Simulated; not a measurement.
# Au12Rb4Se8, r2SCAN: a self-consistent calculation at fixed positions

Program: an electronic-structure code (development build), plane waves with its own PAW datasets. The cell is a slab in vacuum. It was generated, and needn't be a real material.

## Input

Lengths are in Å, energies in eV and positions fractional. Keys for the starting density, mixing and convergence are left out.

```yaml
crystal:
  lattice:
    - [6.125151, 0.0, 0.0]
    - [-0.029507, 5.238948, 0.0]
    - [0.0, 0.0, 31.55866]
  atoms:
    - { symbol: Au, position: [0.336686, 0.002721, 0.112216] }
    - { symbol: Au, position: [0.833538, 0.009679, 0.281896] }
    - { symbol: Au, position: [0.34052, 0.000493, 0.446924] }
    - { symbol: Au, position: [0.838328, 0.007402, 0.614098] }
    - { symbol: Au, position: [0.839236, 0.997831, 0.111575] }
    - { symbol: Au, position: [0.33343, 0.010633, 0.279579] }
    - { symbol: Au, position: [0.846847, 0.992765, 0.448668] }
    - { symbol: Au, position: [0.344015, 0.013861, 0.616039] }
    - { symbol: Au, position: [0.582926, 0.998643, 0.028466] }
    - { symbol: Au, position: [0.082733, 0.999149, 0.195354] }
    - { symbol: Au, position: [0.596645, 0.001123, 0.361052] }
    - { symbol: Au, position: [0.092812, 0.997054, 0.532263] }
    - { symbol: Rb, position: [0.086811, 0.495674, 0.02767] }
    - { symbol: Rb, position: [0.591881, 0.506012, 0.19595] }
    - { symbol: Rb, position: [0.08839, 0.501341, 0.363977] }
    - { symbol: Rb, position: [0.585439, 0.503154, 0.5305] }
    - { symbol: Se, position: [0.587158, 0.326736, 0.082563] }
    - { symbol: Se, position: [0.083592, 0.324832, 0.250399] }
    - { symbol: Se, position: [0.590334, 0.328284, 0.42004] }
    - { symbol: Se, position: [0.090903, 0.328219, 0.58767] }
    - { symbol: Se, position: [0.084586, 0.670368, 0.139368] }
    - { symbol: Se, position: [0.582718, 0.67353, 0.307492] }
    - { symbol: Se, position: [0.083808, 0.682652, 0.473933] }
    - { symbol: Se, position: [0.588617, 0.679357, 0.643168] }
kpoints:
  mp_grid: { grid: [3, 4, 1], shift: [0.5, 0.5, 0.0] }
magnetization:
  spin_polarized: false
scf:
  occupations: { method: fermi_dirac }
  lower_state_search: "off"
hamiltonian:
  pseudopotentials: { kind: paw }
  xc: r2scan
basis:
  ecutwfc: 500
```

## Result

- Free energy: -214907.2842 eV per cell, -8954.4702 eV per atom (its zero depends on the PAW datasets)
- Energy extrapolated to zero smearing: -214907.1457 eV per cell
- Valence electrons: 392
- k-points at the start of the run: 6
- Spin: not polarised

Electrons near each atom are the smooth valence density's integral over a sphere (radii in Å: Au 1.40, Rb 1.40, Se 1.40). The spheres may overlap, only waves up to 11 Å⁻¹ are summed, and the values aren't ionic charges.

| Atom | Electrons |
|---|---|
| Au 1 | 17.89 |
| Au 2 | 17.91 |
| Au 3 | 17.92 |
| Au 4 | 17.86 |
| Au 5 | 17.89 |
| Au 6 | 17.90 |
| Au 7 | 17.95 |
| Au 8 | 17.85 |
| Au 9 | 17.81 |
| Au 10 | 17.92 |
| Au 11 | 17.91 |
| Au 12 | 17.89 |
| Rb 13 | 7.44 |
| Rb 14 | 7.46 |
| Rb 15 | 7.46 |
| Rb 16 | 7.46 |
| Se 17 | 15.18 |
| Se 18 | 15.23 |
| Se 19 | 15.15 |
| Se 20 | 15.20 |
| Se 21 | 15.20 |
| Se 22 | 15.21 |
| Se 23 | 15.31 |
| Se 24 | 14.97 |

Long-wave Fourier components of the smooth valence density, as the integral over the cell of the density times exp(-iG·r), in electrons:

| h k l | d, Å | Re | Im |
|---|---|---|---|
| 0 0 1 | 31.559 | -86.0 | -136 |
| 0 0 2 | 15.779 | 35.3 | -77.0 |
| 0 0 3 | 10.520 | 3.81 | -0.65 |
| 0 0 4 | 7.890 | -36.4 | -34.2 |
| 0 0 5 | 6.312 | -5.16 | -61.6 |
| 1 0 0 | 6.125 | 0.62 | 0.84 |
| 1 0 1 | 6.013 | -11.2 | 3.03 |
| 1 0 -1 | 6.013 | -11.3 | 9.34 |
| 1 0 2 | 5.710 | -21.0 | -26.1 |
| 1 0 -2 | 5.710 | 14.9 | 28.4 |
| 1 0 3 | 5.293 | -43.4 | 82.4 |
| 1 0 -3 | 5.293 | -94.9 | 0.89 |
| 0 0 6 | 5.260 | -35.6 | 85.7 |
| 0 1 0 | 5.239 | 115 | -2.28 |

This state isn't known to be the ground state.
